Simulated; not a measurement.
# O6Si2Ag2, PBE with spin-orbit coupling: a self-consistent calculation at fixed positions

Program: an electronic-structure code (development build), plane waves with its own PAW datasets. The cell is a known structure type with other elements put in, at an estimated volume. It was generated, and needn't be a real material.

## Input

Lengths are in Å, energies in eV and positions fractional. Keys for the starting density, mixing and convergence are left out.

```yaml
crystal:
  lattice:
    - [2.494133, 0.0, 0.0]
    - [1.247067, -4.079052, 0.0]
    - [0.0, 0.0, -6.187719]
  atoms:
    - { symbol: O, position: [0.073, 0.854, 0.75] }
    - { symbol: O, position: [0.927, 0.146, 0.25] }
    - { symbol: Si, position: [0.0, 0.0, 0.0] }
    - { symbol: Si, position: [0.0, 0.0, 0.5] }
    - { symbol: O, position: [0.363, 0.274, 0.559] }
    - { symbol: O, position: [0.637, 0.726, 0.059] }
    - { symbol: O, position: [0.637, 0.726, 0.441] }
    - { symbol: O, position: [0.363, 0.274, 0.941] }
    - { symbol: Ag, position: [0.253, 0.494, 0.25] }
    - { symbol: Ag, position: [0.747, 0.506, 0.75] }
kpoints:
  mp_grid: { grid: [7, 5, 3], shift: [0.0, 0.0, 0.5] }
magnetization:
  noncollinear: true
  spin_orbit: true
scf:
  occupations: { method: fermi_dirac }
hamiltonian:
  pseudopotentials: { kind: paw_fr }
  xc: pbe
basis:
  ecutwfc: 420
```

## Result

- Free energy: -19841.2695 eV per cell, -1984.1270 eV per atom (its zero depends on the PAW datasets)
- Energy extrapolated to zero smearing: -19841.2130 eV per cell
- Valence electrons: 82
- k-points at the start of the run: 36
- Spin: spinor wavefunctions, with every site's spin moment under 0.01 μB

Electrons near each atom are the smooth valence density's integral over a sphere (radii in Å: O 0.95, Si 1.40, Ag 1.40). The spheres may overlap, only waves up to 11 Å⁻¹ are summed, and the values aren't ionic charges.

| Atom | Electrons |
|---|---|
| O 1 | 6.27 |
| O 2 | 6.27 |
| Si 3 | 8.59 |
| Si 4 | 8.59 |
| O 5 | 6.21 |
| O 6 | 6.21 |
| O 7 | 6.21 |
| O 8 | 6.21 |
| Ag 9 | 20.20 |
| Ag 10 | 20.20 |

Long-wave Fourier components of the smooth valence density, as its integral over the cell times exp(-iG·r), in electrons:

| h k l | d, Å | Re | Im |
|---|---|---|---|
| 0 1 0 | 4.079 | -23.0 | 0.00 |
| 0 1 1 | 3.406 | -1.74 | 0.00 |
| 0 1 -1 | 3.406 | 1.74 | 0.00 |
| 0 0 2 | 3.094 | -19.2 | 0.00 |
| 0 1 2 | 2.465 | 16.0 | 0.00 |
| 0 1 -2 | 2.465 | 16.0 | 0.00 |
| 1 0 0 | 2.385 | -2.71 | 0.00 |
| 1 1 0 | 2.385 | -2.71 | 0.00 |
| 1 0 1 | 2.225 | -12.3 | 0.00 |
| 1 0 -1 | 2.225 | 12.3 | 0.00 |
| 1 1 1 | 2.225 | 12.3 | 0.00 |
| 1 1 -1 | 2.225 | -12.3 | 0.00 |
| 0 2 0 | 2.039 | 3.81 | 0.00 |
| 0 2 1 | 1.937 | -5.81 | 0.00 |

This state isn't known to be the ground state.
